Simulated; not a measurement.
# Pb4Cr2O10F, PBE: a self-consistent calculation at fixed positions

Program: an electronic-structure code (development build), plane waves with its own PAW datasets. The cell is a crystal's, with a point defect. It was generated, and needn't be a real material.

## Input

Lengths are in Å, energies in eV and positions fractional. Keys for the starting density, mixing and convergence are left out.

```yaml
crystal:
  lattice:
    - [0.000143, 5.64157, 0.004546]
    - [6.970303, -2.820609, -0.002964]
    - [3.02859, -0.005096, -6.434246]
  atoms:
    - { symbol: Pb, position: [0.476932, 0.965033, 0.772419] }
    - { symbol: Pb, position: [0.5202, 0.034926, 0.24293] }
    - { symbol: Pb, position: [0.866762, 0.731201, 0.602603] }
    - { symbol: Pb, position: [0.144037, 0.285046, 0.40012] }
    - { symbol: Cr, position: [0.157296, 0.318996, 0.851773] }
    - { symbol: Cr, position: [0.822347, 0.656824, 0.172789] }
    - { symbol: O, position: [0.097001, 0.184834, 0.099925] }
    - { symbol: O, position: [0.896365, 0.807699, 0.909705] }
    - { symbol: O, position: [0.301337, 0.588158, 0.797568] }
    - { symbol: O, position: [0.706133, 0.404544, 0.196506] }
    - { symbol: O, position: [0.385683, 0.27738, 0.739101] }
    - { symbol: O, position: [0.083707, 0.710901, 0.264181] }
    - { symbol: O, position: [0.619857, 0.717997, 0.262222] }
    - { symbol: O, position: [0.912235, 0.29234, 0.734413] }
    - { symbol: O, position: [0.745655, 0.993955, 0.497891] }
    - { symbol: O, position: [0.277002, 0.00464, 0.497153] }
    - { symbol: F, position: [0.330705, 0.629112, 0.450784] }
kpoints:
  mp_grid: { grid: [4, 3, 3], shift: [0.5, 0.5, 0.5] }
magnetization:
  spin_polarized: false
scf:
  occupations: { method: fermi_dirac }
  lower_state_search: "off"
hamiltonian:
  pseudopotentials: { kind: paw }
  xc: pbe
basis:
  ecutwfc: 420
```

## Result

- Free energy: -60859.0950 eV per cell, -3579.9468 eV per atom (its zero depends on the PAW datasets)
- Energy extrapolated to zero smearing: -60858.9867 eV per cell
- Valence electrons: 151
- k-points at the start of the run: 18
- Spin: not polarised

Electrons near each atom are the smooth valence density's integral over a sphere (radii in Å: Pb 1.40, Cr 1.40, O 0.95, F 0.96). The spheres may overlap, only waves up to 11 Å⁻¹ are summed, and the values aren't ionic charges.

| Atom | Electrons |
|---|---|
| Pb 1 | 11.86 |
| Pb 2 | 11.98 |
| Pb 3 | 11.91 |
| Pb 4 | 11.85 |
| Cr 5 | 16.63 |
| Cr 6 | 16.93 |
| O 7 | 5.73 |
| O 8 | 5.64 |
| O 9 | 5.57 |
| O 10 | 5.65 |
| O 11 | 5.63 |
| O 12 | 5.74 |
| O 13 | 5.74 |
| O 14 | 5.72 |
| O 15 | 5.68 |
| O 16 | 5.69 |
| F 17 | 6.63 |

Long-wave Fourier components of the smooth valence density, as its integral over the cell times exp(-iG·r), in electrons:

| h k l | d, Å | Re | Im |
|---|---|---|---|
| 0 0 1 | 6.434 | -10.2 | -3.33 |
| 0 1 0 | 6.306 | 3.40 | 4.06 |
| 0 1 1 | 5.944 | 4.11 | -3.00 |
| 1 0 0 | 5.151 | 6.73 | -4.96 |
| 1 -1 0 | 5.149 | 9.06 | 5.72 |
| 1 -1 -1 | 4.415 | 17.3 | -5.61 |
| 1 0 1 | 4.409 | 19.4 | 6.28 |
| 0 1 -1 | 3.772 | -17.4 | -8.26 |
| 1 0 -1 | 3.720 | -11.4 | 3.59 |
| 1 -1 1 | 3.715 | -10.4 | -4.39 |
| 0 1 2 | 3.540 | 20.0 | 1.13 |
| 1 -2 -1 | 3.522 | -13.8 | 4.46 |
| 1 1 1 | 3.521 | -12.7 | -4.67 |
| 0 2 1 | 3.477 | -27.4 | 2.81 |

This state isn't known to be the ground state.
